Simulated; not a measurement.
# Cl7Zn2Rb3, BLYP: a self-consistent calculation at fixed positions

Program: an electronic-structure code (development build), plane waves with its own PAW datasets. The cell is a known structure type with other elements put in, at an estimated volume, with no exact symmetry. It was generated, and needn't be a real material.

## Input

Lengths are in Å, energies in eV and positions fractional. Keys for the starting density, mixing and convergence are left out.

```yaml
crystal:
  lattice:
    - [-0.15249167, 5.13419664, -0.02910119]
    - [5.15671039, -0.15249167, -0.10577208]
    - [2.77585971, 2.56616938, -13.37859123]
  atoms:
    - { symbol: Cl, position: [0.001, 0.043313, 0.993093] }
    - { symbol: Zn, position: [0.363184, 0.419041, 0.220856] }
    - { symbol: Zn, position: [0.602389, 0.585586, 0.795053] }
    - { symbol: Cl, position: [0.63387, 0.085407, 0.802476] }
    - { symbol: Cl, position: [0.105571, 0.558011, 0.817269] }
    - { symbol: Cl, position: [0.385834, 0.843796, 0.170744] }
    - { symbol: Cl, position: [0.940929, 0.387911, 0.17649] }
    - { symbol: Cl, position: [0.283205, 0.261172, 0.396113] }
    - { symbol: Cl, position: [0.712736, 0.60234, 0.626284] }
    - { symbol: Rb, position: [0.503733, 0.532643, 0.001932] }
    - { symbol: Rb, position: [0.176246, 0.19116, 0.641988] }
    - { symbol: Rb, position: [0.854475, 0.817501, 0.339553] }
kpoints:
  mp_grid: { grid: [4, 4, 2], shift: [0.5, 0.5, 0.0] }
magnetization:
  spin_polarized: false
scf:
  occupations: { method: gaussian, width: 0.0394 }
  lower_state_search: "off"
hamiltonian:
  pseudopotentials: { kind: paw }
  xc: blyp
basis:
  ecutwfc: 420
```

## Result

- Free energy: -24102.9999 eV per cell, -2008.5833 eV per atom (its zero depends on the PAW datasets)
- Energy extrapolated to zero smearing: -24102.9965 eV per cell
- Valence electrons: 100
- k-points at the start of the run: 16
- Spin: not polarised

Electrons near each atom are the smooth valence density's integral over a sphere (radii in Å: Cl 1.28, Zn 1.40, Rb 1.40). The spheres may overlap, only waves up to 11 Å⁻¹ are summed, and the values aren't ionic charges.

| Atom | Electrons |
|---|---|
| Cl 1 | 6.17 |
| Zn 2 | 11.28 |
| Zn 3 | 11.01 |
| Cl 4 | 6.20 |
| Cl 5 | 6.19 |
| Cl 6 | 6.28 |
| Cl 7 | 6.21 |
| Cl 8 | 6.21 |
| Cl 9 | 6.24 |
| Rb 10 | 7.47 |
| Rb 11 | 7.45 |
| Rb 12 | 7.44 |

Long-wave Fourier components of the smooth valence density, as its integral over the cell times exp(-iG·r), in electrons:

| h k l | d, Å | Re | Im |
|---|---|---|---|
| 0 0 1 | 13.302 | 12.1 | 0.71 |
| 0 0 2 | 6.651 | -24.9 | -0.22 |
| 0 1 1 | 5.093 | -9.34 | 1.82 |
| 1 0 1 | 5.047 | -19.2 | -1.85 |
| 1 0 0 | 5.022 | -9.26 | -3.12 |
| 0 1 0 | 5.014 | -19.7 | -2.11 |
| 0 1 2 | 4.534 | 8.04 | 0.97 |
| 1 0 2 | 4.464 | 2.07 | -0.55 |
| 0 0 3 | 4.434 | -3.52 | 0.15 |
| 1 0 -1 | 4.414 | 8.39 | 3.48 |
| 0 1 -1 | 4.373 | -0.73 | 4.96 |
| 0 1 3 | 3.779 | 15.4 | -5.20 |
| 1 -1 0 | 3.746 | 28.5 | 5.63 |
| 1 0 3 | 3.716 | 16.4 | 4.71 |

This state isn't known to be the ground state.
